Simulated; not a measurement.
# TiS2Li, PBE: a self-consistent calculation at fixed positions

Program: an electronic-structure code (development build), plane waves with its own PAW datasets. The cell is strained, with displaced atoms. It was generated, and needn't be a real material.

## Input

Lengths are in Å, energies in eV and positions fractional. Keys for the starting density, mixing and convergence are left out.

```yaml
crystal:
  lattice:
    - [3.42334, 0.015149, -0.010057]
    - [-1.69855, 3.013889, 0.030351]
    - [-0.016818, 0.048896, 5.73403]
  atoms:
    - { symbol: Ti, position: [0.932431, 0.969419, 0.979503], spin: 1, spin_axis: [1.0, 0.0, 0.0] }
    - { symbol: S, position: [0.362168, 0.693462, 0.302554] }
    - { symbol: S, position: [0.698381, 0.338635, 0.73044] }
    - { symbol: Li, position: [0.00272, 0.988693, 0.490161] }
kpoints:
  mp_grid: { grid: [6, 6, 3], shift: [0.5, 0.5, 0.0] }
magnetization:
  noncollinear: true
  spin_orbit: false
  spin_spiral: { q: [0.0, 0.0, 0.0] }
scf:
  occupations: { method: gaussian, width: 0.0203 }
hamiltonian:
  pseudopotentials: { kind: paw }
  xc: pbe
basis:
  ecutwfc: 420
```

## Result

- Free energy: -4513.0018 eV per cell, -1128.2505 eV per atom (its zero depends on the PAW datasets)
- Energy extrapolated to zero smearing: -4513.0018 eV per cell
- Valence electrons: 27
- k-points at the start of the run: 54
- Spin: spinor wavefunctions

Electrons near each atom are the smooth valence density's integral over a sphere (radii in Å: Ti 1.40, S 1.32, Li 1.40). The spheres may overlap, only waves up to 11 Å⁻¹ are summed, and the values aren't ionic charges. The spin moments are the program's own, under a smooth weight round each atom that overlaps its neighbours', so an atom can show some of a neighbour's spin and they needn't add up to the total. Each is in the spiral's frame at its atom.

| Atom | Electrons | Spin moment (x, y, z), μB |
|---|---|---|
| Ti 1 | 10.91 | 0.60, 0.00, 0.00 |
| S 2 | 5.40 | 0.00, 0.00, 0.00 |
| S 3 | 5.52 | 0.04, 0.00, 0.00 |
| Li 4 | 3.60 | 0.02, 0.00, 0.00 |

Long-wave Fourier components of the smooth valence density, as its integral over the cell times exp(-iG·r), in electrons:

| h k l | d, Å | Re | Im |
|---|---|---|---|
| 0 0 1 | 5.733 | 5.38 | 1.33 |
| 0 1 0 | 3.021 | 6.73 | 1.78 |
| 1 0 0 | 2.990 | 5.94 | 3.49 |
| 1 -1 0 | 2.967 | 5.94 | 1.78 |
| 0 0 2 | 2.867 | 4.17 | 3.01 |
| 0 1 1 | 2.692 | 8.61 | 1.00 |
| 1 0 1 | 2.654 | 0.84 | 4.33 |
| 0 1 -1 | 2.654 | 1.51 | 0.39 |
| 1 -1 -1 | 2.650 | 1.93 | 0.92 |
| 1 0 -1 | 2.647 | 8.45 | 1.70 |
| 1 -1 1 | 2.621 | 7.94 | 1.61 |
| 0 1 2 | 2.097 | 6.15 | 2.53 |
| 1 -1 -2 | 2.076 | 8.15 | -0.23 |
| 1 0 2 | 2.072 | 6.80 | 2.75 |

This state isn't known to be the ground state.
